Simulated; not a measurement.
# AlOF3, r2SCAN: a self-consistent calculation at fixed positions

Program: an electronic-structure code (development build), plane waves with its own PAW datasets. The system is an isolated atom, molecule or cluster in a periodic box.

## Input

Lengths are in Å, energies in eV and positions fractional. Keys for the starting density, mixing and convergence are left out.

```yaml
crystal:
  lattice:
    - [10.696088, 0.0, 0.0]
    - [0.0, 10.643617, 0.0]
    - [0.0, 0.0, 10.790446]
  atoms:
    - { symbol: Al, position: [0.528622665, 0.471296588, 0.513177532] }
    - { symbol: O, position: [0.385898596, 0.463803821, 0.55932557] }
    - { symbol: F, position: [0.553440107, 0.422286987, 0.382524085] }
    - { symbol: F, position: [0.614101404, 0.387801031, 0.617475915] }
    - { symbol: F, position: [0.59146275, 0.612198969, 0.517928204] }
kpoints:
  mp_grid: { grid: [1, 1, 1], shift: [0.0, 0.0, 0.0] }
magnetization:
  spin_polarized: true
scf:
  occupations: { method: fermi_dirac }
hamiltonian:
  pseudopotentials: { kind: paw }
  xc: r2scan
total_charge: -1
basis:
  ecutwfc: 500
```

## Result

- Free energy: -3543.1522 eV per cell, -708.6304 eV per atom (its zero depends on the PAW datasets)
- Energy extrapolated to zero smearing: -3543.1521 eV per cell
- Valence electrons: 31
- k-points at the start of the run: 1
- Spin: collinear
- Total spin moment of the cell: about 1.0 μB

Electrons near each atom are the smooth valence density's integral over a sphere (radii in Å: Al 1.40, O 0.95, F 0.96). The spheres may overlap, only waves up to 11 Å⁻¹ are summed, and the values aren't ionic charges. The spin moments are the program's own, from other spheres that don't overlap.

| Atom | Electrons | Spin moment, μB |
|---|---|---|
| Al 1 | 6.82 | 0.00 |
| O 2 | 5.54 | 0.65 |
| F 3 | 6.86 | 0.01 |
| F 4 | 6.78 | 0.04 |
| F 5 | 6.81 | 0.00 |

Long-wave Fourier components of the smooth valence density, as its integral over the cell times exp(-iG·r), in electrons:

| h k l | d, Å | Re | Im |
|---|---|---|---|
| 0 0 1 | 10.790 | -25.7 | 3.30 |
| 1 0 0 | 10.696 | -25.0 | 7.38 |
| 0 1 0 | 10.644 | -25.4 | -5.16 |
| 1 0 1 | 7.596 | 20.2 | -7.17 |
| 1 0 -1 | 7.596 | 21.3 | -4.04 |
| 0 1 1 | 7.578 | 22.0 | 0.51 |
| 0 1 -1 | 7.578 | 20.3 | 5.20 |
| 1 1 0 | 7.545 | 21.3 | -0.91 |
| 1 -1 0 | 7.545 | 19.8 | -9.02 |
| 1 1 1 | 6.183 | -17.0 | 3.13 |
| 1 1 -1 | 6.183 | -16.6 | -0.22 |
| 1 -1 1 | 6.183 | -17.2 | 6.13 |
| 1 -1 -1 | 6.183 | -17.4 | 5.57 |
| 0 0 2 | 5.395 | 13.4 | -5.69 |

This state isn't known to be the ground state.
